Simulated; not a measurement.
# CuCd2P2O8, a composed functional: a self-consistent calculation at fixed positions

Program: an electronic-structure code (development build), plane waves with its own PAW datasets. The cell matches entry 2016837 of the Crystallography Open Database, at 1.003 times its volume per atom.

## Input

Lengths are in Å, energies in eV and positions fractional. Keys for the starting density, mixing and convergence are left out.

```yaml
crystal:
  lattice:
    - [4.803137, 0.0, 0.0]
    - [1.917431, 5.246432, 0.0]
    - [0.430693, 1.785245, 6.473153]
  atoms:
    - { symbol: Cu, position: [0.0, 0.0, 0.0] }
    - { symbol: Cd, position: [0.2932, 0.28014, 0.31066] }
    - { symbol: Cd, position: [0.7068, 0.71986, 0.68934] }
    - { symbol: P, position: [0.37203, 0.3199, 0.78682] }
    - { symbol: P, position: [0.62797, 0.6801, 0.21318] }
    - { symbol: O, position: [0.798, 0.3928, 0.3243] }
    - { symbol: O, position: [0.202, 0.6072, 0.6757] }
    - { symbol: O, position: [0.311, 0.6921, 0.1636] }
    - { symbol: O, position: [0.689, 0.3079, 0.8364] }
    - { symbol: O, position: [0.2297, 0.2256, 0.9932] }
    - { symbol: O, position: [0.7703, 0.7744, 0.0068] }
    - { symbol: O, position: [0.3801, 0.1346, 0.6523] }
    - { symbol: O, position: [0.6199, 0.8654, 0.3477] }
kpoints:
  mp_grid: { grid: [4, 4, 3], shift: [0.5, 0.0, 0.5] }
magnetization:
  spin_polarized: false
scf:
  occupations: { method: fermi_dirac }
  lower_state_search: "off"
hamiltonian:
  pseudopotentials: { kind: paw }
  xc: { exchange: { b88: 0.23, rpw86: 0.77 }, correlation: pbe }
basis:
  ecutwfc: 420
```

## Result

- Free energy: -29350.8979 eV per cell, -2257.7614 eV per atom (its zero depends on the PAW datasets)
- Energy extrapolated to zero smearing: -29350.8314 eV per cell
- Valence electrons: 117
- k-points at the start of the run: 24
- Spin: not polarised

Electrons near each atom are the smooth valence density's integral over a sphere (radii in Å: Cu 1.40, Cd 1.40, P 1.39, O 0.95). The spheres may overlap, only waves up to 11 Å⁻¹ are summed, and the values aren't ionic charges.

| Atom | Electrons |
|---|---|
| Cu 1 | 18.97 |
| Cd 2 | 18.65 |
| Cd 3 | 18.65 |
| P 4 | 9.72 |
| P 5 | 9.72 |
| O 6 | 5.88 |
| O 7 | 5.88 |
| O 8 | 5.90 |
| O 9 | 5.90 |
| O 10 | 5.92 |
| O 11 | 5.92 |
| O 12 | 5.90 |
| O 13 | 5.90 |

Long-wave Fourier components of the smooth valence density, as the integral over the cell of the density times exp(-iG·r), in electrons:

| h k l | d, Å | Re | Im |
|---|---|---|---|
| 0 0 1 | 6.473 | 11.5 | 0.00 |
| 0 1 0 | 5.058 | 4.28 | 0.00 |
| 0 1 1 | 4.627 | 2.38 | 0.00 |
| 1 0 0 | 4.509 | -3.42 | 0.00 |
| 1 1 0 | 4.134 | -20.2 | 0.00 |
| 1 1 1 | 3.825 | 24.4 | 0.00 |
| 1 0 -1 | 3.757 | 37.4 | 0.00 |
| 1 0 1 | 3.645 | 2.99 | 0.00 |
| 0 1 -1 | 3.553 | 30.9 | 0.00 |
| 0 0 2 | 3.237 | -12.4 | 0.00 |
| 1 1 -1 | 3.220 | 23.7 | 0.00 |
| 0 1 2 | 3.130 | 51.3 | 0.00 |
| 1 -1 0 | 2.911 | 38.3 | 0.00 |
| 1 -1 -1 | 2.846 | 6.84 | 0.00 |

This state isn't known to be the ground state.
